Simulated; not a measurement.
# Mg4Se4, a composed functional: a self-consistent calculation at fixed positions

Program: an electronic-structure code (development build), plane waves with its own PAW datasets. The cell is strained, with displaced atoms. It was generated, and needn't be a real material.

## Input

Lengths are in Å, energies in eV and positions fractional. Keys for the starting density, mixing and convergence are left out.

```yaml
crystal:
  lattice:
    - [-2.730139, 5.415574, 2.740743]
    - [2.600964, -2.691163, 5.319062]
    - [2.71979, 2.724088, -0.042951]
  atoms:
    - { symbol: Mg, position: [0.974984, 0.992527, 0.020849] }
    - { symbol: Mg, position: [0.968491, 0.49442, 0.513175] }
    - { symbol: Mg, position: [0.507284, 0.757381, 0.739596] }
    - { symbol: Mg, position: [0.547242, 0.273104, 0.170366] }
    - { symbol: Se, position: [0.21114, 0.357897, 0.857333] }
    - { symbol: Se, position: [0.203391, 0.867998, 0.370028] }
    - { symbol: Se, position: [0.75183, 0.1504, 0.601179] }
    - { symbol: Se, position: [0.75118, 0.639411, 0.155676] }
kpoints:
  mp_grid: { grid: [3, 3, 5], shift: [0.5, 0.5, 0.0] }
magnetization:
  spin_polarized: false
scf:
  occupations: { method: fermi_dirac }
  lower_state_search: "off"
hamiltonian:
  pseudopotentials: { kind: paw }
  xc:
    exchange: { pbe: { weight: 1.0, kappa: 0.535, mu: 0.1259 } }
    correlation: lyp
basis:
  ecutwfc: 420
```

## Result

- Free energy: -29317.9347 eV per cell, -3664.7418 eV per atom (its zero depends on the PAW datasets)
- Energy extrapolated to zero smearing: -29317.9346 eV per cell
- Valence electrons: 104
- k-points at the start of the run: 23
- Spin: not polarised

Electrons near each atom are the smooth valence density's integral over a sphere (radii in Å: Mg 1.40, Se 1.40). The spheres may overlap, only waves up to 11 Å⁻¹ are summed, and the values aren't ionic charges.

| Atom | Electrons |
|---|---|
| Mg 1 | 9.16 |
| Mg 2 | 9.16 |
| Mg 3 | 8.83 |
| Mg 4 | 9.00 |
| Se 5 | 15.14 |
| Se 6 | 15.17 |
| Se 7 | 15.32 |
| Se 8 | 15.32 |

Long-wave Fourier components of the smooth valence density, as its integral over the cell times exp(-iG·r), in electrons:

| h k l | d, Å | Re | Im |
|---|---|---|---|
| 0 1 0 | 6.413 | -1.00 | -1.06 |
| 1 0 0 | 6.299 | 8.21 | 6.99 |
| 1 -1 0 | 4.918 | -0.50 | -1.92 |
| 1 1 0 | 4.163 | 3.24 | -1.88 |
| 0 0 1 | 3.693 | -0.66 | -1.74 |
| 1 0 1 | 3.669 | 1.66 | -3.53 |
| 1 -1 1 | 3.283 | -3.40 | -2.82 |
| 0 1 1 | 3.240 | 7.24 | -3.76 |
| 0 2 0 | 3.207 | -8.77 | 4.38 |
| 0 1 -1 | 3.162 | -17.6 | -0.85 |
| 2 0 0 | 3.149 | -15.4 | -11.0 |
| 1 1 1 | 3.095 | -13.8 | -3.77 |
| 1 -2 0 | 3.070 | -15.1 | -6.32 |
| 2 -1 0 | 3.032 | 2.95 | -3.44 |

This state isn't known to be the ground state.
